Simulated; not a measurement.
# Na2O2C2N2, PBE: a self-consistent calculation at fixed positions

Program: an electronic-structure code (development build), plane waves with its own PAW datasets. The cell is strained, with displaced atoms. It was generated, and needn't be a real material.

## Input

Lengths are in Å, energies in eV and positions fractional. Keys for the starting density, mixing and convergence are left out.

```yaml
crystal:
  lattice:
    - [2.408048, -4.847313, -3.042369]
    - [0.073742, 1.959156, -3.099984]
    - [4.32497, 3.433915, -0.141916]
  atoms:
    - { symbol: Na, position: [0.254591, 0.2482, 0.511511] }
    - { symbol: Na, position: [0.760795, 0.759535, 0.495171] }
    - { symbol: O, position: [0.467288, 0.632049, 0.768558] }
    - { symbol: O, position: [0.947004, 0.115875, 0.749363] }
    - { symbol: C, position: [0.503223, 0.498363, 0.989181] }
    - { symbol: C, position: [0.001479, 0.01525, 0.979939] }
    - { symbol: "N", position: [0.034449, 0.897263, 0.213808] }
    - { symbol: "N", position: [0.529646, 0.390215, 0.232826] }
kpoints:
  mp_grid: { grid: [3, 5, 4], shift: [0.5, 0.0, 0.0] }
magnetization:
  spin_polarized: false
scf:
  occupations: { method: fermi_dirac }
  lower_state_search: "off"
hamiltonian:
  pseudopotentials: { kind: paw }
  xc: pbe
basis:
  ecutwfc: 420
```

## Result

- Free energy: -5379.3082 eV per cell, -672.4135 eV per atom (its zero depends on the PAW datasets)
- Energy extrapolated to zero smearing: -5379.3082 eV per cell
- Valence electrons: 48
- k-points at the start of the run: 31
- Spin: not polarised

Electrons near each atom are the smooth valence density's integral over a sphere (radii in Å: Na 1.40, O 0.95, C 1.06, N 1.02). The spheres may overlap, only waves up to 11 Å⁻¹ are summed, and the values aren't ionic charges.

| Atom | Electrons |
|---|---|
| Na 1 | 8.28 |
| Na 2 | 8.31 |
| O 3 | 6.19 |
| O 4 | 6.09 |
| C 5 | 5.92 |
| C 6 | 5.79 |
| N 7 | 5.36 |
| N 8 | 5.24 |

Long-wave Fourier components of the smooth valence density, as its integral over the cell times exp(-iG·r), in electrons:

| h k l | d, Å | Re | Im |
|---|---|---|---|
| 1 0 0 | 6.103 | 0.09 | 0.60 |
| 0 0 1 | 5.046 | -7.42 | 2.65 |
| 1 0 -1 | 4.296 | -0.41 | -0.38 |
| 1 0 1 | 3.579 | -0.41 | -0.12 |
| 0 1 1 | 3.492 | -0.31 | 0.90 |
| 0 1 0 | 3.399 | 0.96 | -0.05 |
| 1 -1 -1 | 3.101 | 5.18 | -0.71 |
| 1 1 0 | 3.067 | 5.11 | -0.47 |
| 2 0 0 | 3.051 | 5.15 | 3.00 |
| 1 1 1 | 2.966 | 26.1 | 0.74 |
| 1 -1 0 | 2.881 | 25.8 | 2.21 |
| 2 0 -1 | 2.854 | 25.3 | -3.04 |
| 0 1 2 | 2.532 | -1.41 | -1.10 |
| 0 0 2 | 2.523 | 2.28 | -1.23 |

This state isn't known to be the ground state.
